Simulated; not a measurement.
# Ta2O6AgAu, a composed functional: a self-consistent calculation at fixed positions

Program: an electronic-structure code (development build), plane waves with its own PAW datasets. The cell is a crystal's, with a point defect. It was generated, and needn't be a real material.

## Input

Lengths are in Å, energies in eV and positions fractional. Keys for the starting density, mixing and convergence are left out.

```yaml
crystal:
  lattice:
    - [5.475762, 0.010269, 1.5e-05]
    - [-2.728988, 4.774491, -0.006666]
    - [-0.005916, -3.192772, 4.595086]
  atoms:
    - { symbol: Ta, position: [0.011234, 0.005469, 0.010193] }
    - { symbol: Ta, position: [0.49474, 0.98466, 0.491464] }
    - { symbol: O, position: [0.790945, 0.507651, 0.755861] }
    - { symbol: O, position: [0.255365, 0.059361, 0.757766] }
    - { symbol: O, position: [0.710667, 0.95395, 0.768187] }
    - { symbol: O, position: [0.72487, 0.914751, 0.229801] }
    - { symbol: O, position: [0.205217, 0.510208, 0.265946] }
    - { symbol: O, position: [0.321147, 0.072123, 0.256223] }
    - { symbol: Ag, position: [0.243665, 0.497124, 0.738983] }
    - { symbol: Au, position: [0.739043, 0.504809, 0.255457] }
kpoints:
  mp_grid: { grid: [4, 5, 4], shift: [0.5, 0.5, 0.5] }
magnetization:
  spin_polarized: false
scf:
  occupations: { method: cold, width: 0.0258 }
  lower_state_search: "off"
hamiltonian:
  pseudopotentials: { kind: paw }
  xc: { exchange: rpbe, correlation: pbe }
basis:
  ecutwfc: 420
```

## Result

- Free energy: -44069.4292 eV per cell, -4406.9429 eV per atom (its zero depends on the PAW datasets)
- Energy extrapolated to zero smearing: -44069.4292 eV per cell
- Valence electrons: 100
- k-points at the start of the run: 40
- Spin: not polarised

Electrons near each atom are the smooth valence density's integral over a sphere (radii in Å: Ta 1.40, O 0.95, Ag 1.40, Au 1.40). The spheres may overlap, only waves up to 11 Å⁻¹ are summed, and the values aren't ionic charges.

| Atom | Electrons |
|---|---|
| Ta 1 | 11.96 |
| Ta 2 | 11.87 |
| O 3 | 5.76 |
| O 4 | 5.77 |
| O 5 | 5.77 |
| O 6 | 5.79 |
| O 7 | 5.83 |
| O 8 | 5.81 |
| Ag 9 | 17.86 |
| Au 10 | 17.67 |

Long-wave Fourier components of the smooth valence density, as its integral over the cell times exp(-iG·r), in electrons:

| h k l | d, Å | Re | Im |
|---|---|---|---|
| 0 0 1 | 4.591 | -0.60 | -0.53 |
| 0 1 -1 | 4.519 | 1.55 | 0.12 |
| 1 0 0 | 4.496 | -2.21 | -1.05 |
| 1 -1 0 | 4.483 | 2.26 | 0.49 |
| 0 1 0 | 3.921 | -4.14 | 1.24 |
| 1 0 -1 | 3.918 | -3.47 | -0.93 |
| 1 -1 1 | 3.909 | -2.89 | -1.99 |
| 0 1 -2 | 2.797 | 27.3 | -0.45 |
| 1 0 1 | 2.788 | 26.6 | 4.21 |
| 1 -1 -1 | 2.785 | 27.3 | 0.17 |
| 1 1 -1 | 2.759 | 24.9 | -0.73 |
| 1 -2 1 | 2.750 | 24.7 | 0.18 |
| 2 -1 0 | 2.738 | 25.1 | 2.90 |
| 1 0 -2 | 2.385 | 2.40 | 1.68 |

This state isn't known to be the ground state.
